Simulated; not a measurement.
# Sn8Ru2Li2, LDA: a self-consistent calculation at fixed positions

Program: an electronic-structure code (development build), plane waves with its own PAW datasets. The cell matches entry 1536686 of the Crystallography Open Database, at 0.999 times its volume per atom.

## Input

Lengths are in Å, energies in eV and positions fractional. Keys for the starting density, mixing and convergence are left out.

```yaml
crystal:
  lattice:
    - [-3.31187887, 3.31187887, 5.58292579]
    - [3.31187887, -3.31187887, 5.58292579]
    - [3.31187887, 3.31187887, -5.58292579]
  atoms:
    - { symbol: Sn, position: [0.70283, 0.52337, 0.5] }
    - { symbol: Sn, position: [0.52337, 0.02337, 0.82054] }
    - { symbol: Sn, position: [0.02337, 0.20283, 0.5] }
    - { symbol: Sn, position: [0.20283, 0.70283, 0.17946] }
    - { symbol: Sn, position: [0.79717, 0.29717, 0.82054] }
    - { symbol: Sn, position: [0.97663, 0.79717, 0.5] }
    - { symbol: Sn, position: [0.47663, 0.97663, 0.17946] }
    - { symbol: Sn, position: [0.29717, 0.47663, 0.5] }
    - { symbol: Ru, position: [0.25, 0.25, 0.0] }
    - { symbol: Ru, position: [0.75, 0.75, 0.0] }
    - { symbol: Li, position: [0.0, 0.0, 0.0] }
    - { symbol: Li, position: [0.5, 0.5, 0.0] }
kpoints:
  mp_grid: { grid: [3, 3, 4], shift: [0.0, 0.0, 0.5] }
magnetization:
  spin_polarized: false
scf:
  occupations: { method: cold, width: 0.0135 }
  lower_state_search: "off"
hamiltonian:
  pseudopotentials: { kind: paw }
  xc: lda
basis:
  ecutwfc: 420
```

## Result

- Free energy: -58959.6443 eV per cell, -4913.3037 eV per atom (its zero depends on the PAW datasets)
- Energy extrapolated to zero smearing: -58959.6441 eV per cell
- Valence electrons: 150
- k-points at the start of the run: 12
- Spin: not polarised

Electrons near each atom are the smooth valence density's integral over a sphere (radii in Å: Sn 1.40, Ru 1.40, Li 1.40). The spheres may overlap, only waves up to 11 Å⁻¹ are summed, and the values aren't ionic charges.

| Atom | Electrons |
|---|---|
| Sn 1 | 12.33 |
| Sn 2 | 12.33 |
| Sn 3 | 12.33 |
| Sn 4 | 12.33 |
| Sn 5 | 12.33 |
| Sn 6 | 12.33 |
| Sn 7 | 12.33 |
| Sn 8 | 12.33 |
| Ru 9 | 15.22 |
| Ru 10 | 15.22 |
| Li 11 | 2.88 |
| Li 12 | 2.88 |

Long-wave Fourier components of the smooth valence density, as its integral over the cell times exp(-iG·r), in electrons:

| h k l | d, Å | Re | Im |
|---|---|---|---|
| 1 1 -1 | 5.583 | -36.4 | 0.00 |
| 0 0 1 | 4.684 | 5.65 | 0.00 |
| 1 -1 0 | 4.684 | 5.68 | 0.00 |
| 1 1 -2 | 3.588 | -15.1 | 0.00 |
| 2 0 -1 | 3.588 | -15.1 | 0.00 |
| 0 2 -1 | 3.588 | -15.1 | 0.00 |
| 1 1 0 | 3.588 | -15.1 | 0.00 |
| 1 -1 -1 | 3.312 | -5.15 | 0.00 |
| 1 -1 1 | 3.312 | -5.15 | 0.00 |
| 2 -1 -1 | 2.863 | -31.2 | 0.00 |
| 0 1 1 | 2.863 | 31.2 | 0.00 |
| 0 1 -2 | 2.863 | -31.2 | 0.00 |
| 1 0 1 | 2.863 | -31.2 | 0.00 |
| 1 0 -2 | 2.863 | 31.2 | 0.00 |

This state isn't known to be the ground state.
